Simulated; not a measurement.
# YbNi2Si2, PBE: a self-consistent calculation at fixed positions

Program: an electronic-structure code (development build), plane waves with its own PAW datasets. The cell is a known structure type with other elements put in, then strained and with its atoms displaced. It was generated, and needn't be a real material.

## Input

Lengths are in Å, energies in eV and positions fractional. Keys for the starting density, mixing and convergence are left out.

```yaml
crystal:
  lattice:
    - [-0.017577, 3.954599, 0.021228]
    - [3.978181, -0.017577, -0.005507]
    - [1.9869, 1.943079, -4.590313]
  atoms:
    - { symbol: Yb, position: [0.015377, 0.036274, 0.004167] }
    - { symbol: Ni, position: [0.75839, 0.23342, 0.498886] }
    - { symbol: Ni, position: [0.239561, 0.733422, 0.531656] }
    - { symbol: Si, position: [0.403518, 0.410684, 0.291621] }
    - { symbol: Si, position: [0.646, 0.632599, 0.728361] }
kpoints:
  mp_grid: { grid: [5, 5, 4], shift: [0.0, 0.0, 0.0] }
magnetization:
  spin_polarized: false
scf:
  occupations: { method: fermi_dirac }
  lower_state_search: "off"
hamiltonian:
  pseudopotentials: { kind: paw }
  xc: pbe
basis:
  ecutwfc: 420
```

## Result

- Free energy: -26748.9925 eV per cell, -5349.7985 eV per atom (its zero depends on the PAW datasets)
- Energy extrapolated to zero smearing: -26748.9080 eV per cell
- Valence electrons: 68
- k-points at the start of the run: 51
- Spin: not polarised

Electrons near each atom are the smooth valence density's integral over a sphere (radii in Å: Yb 1.40, Ni 1.38, Si 1.40). The spheres may overlap, only waves up to 11 Å⁻¹ are summed, and the values aren't ionic charges.

| Atom | Electrons |
|---|---|
| Yb 1 | 22.13 |
| Ni 2 | 18.28 |
| Ni 3 | 18.31 |
| Si 4 | 4.05 |
| Si 5 | 3.98 |

Long-wave Fourier components of the smooth valence density, as its integral over the cell times exp(-iG·r), in electrons:

| h k l | d, Å | Re | Im |
|---|---|---|---|
| 0 0 1 | 4.598 | -12.4 | 2.56 |
| 0 1 1 | 3.655 | 13.0 | -4.30 |
| 0 1 0 | 3.647 | 15.1 | -3.77 |
| 1 0 0 | 3.647 | 17.4 | -1.35 |
| 1 0 1 | 3.618 | 17.6 | -1.95 |
| 1 -1 0 | 2.817 | -8.86 | 4.62 |
| 1 1 1 | 2.792 | -10.0 | -6.43 |
| 1 0 -1 | 2.436 | 11.1 | -1.49 |
| 0 1 2 | 2.431 | 19.5 | -4.61 |
| 0 1 -1 | 2.425 | 17.1 | -2.40 |
| 1 -1 -1 | 2.412 | 37.4 | 2.13 |
| 1 0 2 | 2.410 | 11.3 | -1.70 |
| 1 1 0 | 2.393 | 37.1 | -1.79 |
| 1 -1 1 | 2.392 | 37.2 | -3.13 |

This state isn't known to be the ground state.
